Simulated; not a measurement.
# La2Cu2Si2, PBE +U: a self-consistent calculation at fixed positions

Program: an electronic-structure code (development build), plane waves with its own PAW datasets. The cell is disordered. It was generated, and needn't be a real material.

## Input

Lengths are in Å, energies in eV and positions fractional. Keys for the starting density, mixing and convergence are left out.

```yaml
crystal:
  lattice:
    - [5.193088, 0.319294, 0.446773]
    - [-0.162455, 4.97996, 0.121507]
    - [0.103005, 1.17535, 5.162352]
  atoms:
    - { symbol: La, position: [0.689948, 0.111377, 0.555447] }
    - { symbol: La, position: [0.106673, 0.165119, 0.001706] }
    - { symbol: Cu, position: [0.262567, 0.519465, 0.46118] }
    - { symbol: Cu, position: [0.69306, 0.544026, 0.897009] }
    - { symbol: Si, position: [0.598265, 0.919586, 0.109529] }
    - { symbol: Si, position: [0.276609, 0.670856, 0.990332] }
kpoints:
  mp_grid: { grid: [4, 4, 4], shift: [0.5, 0.0, 0.0] }
magnetization:
  spin_polarized: false
scf:
  occupations: { method: fermi_dirac, width: 0.0866 }
  lower_state_search: "off"
hamiltonian:
  pseudopotentials: { kind: paw }
  xc: pbe
  hubbard:
    projectors: all-electron-ortho-atomic
    sites: [{ species: Cu, l: d, u_eff: 5.45 }]
basis:
  ecutwfc: 420
```

## Result

- Free energy: -27019.5546 eV per cell, -4503.2591 eV per atom (its zero depends on the PAW datasets)
- Energy extrapolated to zero smearing: -27019.5051 eV per cell
- Valence electrons: 68
- k-points at the start of the run: 32
- Spin: not polarised

Electrons near each atom are the smooth valence density's integral over a sphere (radii in Å: La 1.40, Cu 1.40, Si 1.40). The spheres may overlap, only waves up to 11 Å⁻¹ are summed, and the values aren't ionic charges.

| Atom | Electrons |
|---|---|
| La 1 | 8.30 |
| La 2 | 8.53 |
| Cu 3 | 18.40 |
| Cu 4 | 18.66 |
| Si 5 | 3.57 |
| Si 6 | 3.65 |

Eigenvalues of the Hubbard occupation matrices (for one spin):

- Cu 3 3d: 0.97 0.98 0.98 0.99 0.99
- Cu 4 3d: 0.97 0.97 0.98 0.99 0.99

Long-wave Fourier components of the smooth valence density, as the integral over the cell of the density times exp(-iG·r), in electrons:

| h k l | d, Å | Re | Im |
|---|---|---|---|
| 1 0 0 | 5.187 | -6.91 | 0.08 |
| 0 0 1 | 5.102 | 2.26 | 7.18 |
| 0 1 0 | 4.832 | -23.1 | -0.60 |
| 0 1 1 | 4.032 | 2.05 | -2.68 |
| 1 0 1 | 3.860 | -12.2 | 15.1 |
| 1 1 0 | 3.540 | 5.03 | 0.34 |
| 1 -1 0 | 3.531 | 6.90 | 9.70 |
| 1 0 -1 | 3.449 | 14.7 | 21.1 |
| 1 1 1 | 3.333 | 7.64 | -33.3 |
| 0 1 -1 | 3.147 | 3.17 | 6.68 |
| 1 -1 -1 | 3.052 | 2.80 | -27.0 |
| 1 -1 1 | 2.775 | 22.5 | -17.6 |
| 1 1 -1 | 2.613 | -13.4 | -30.0 |
| 2 0 0 | 2.593 | -25.7 | -12.2 |

This state isn't known to be the ground state.
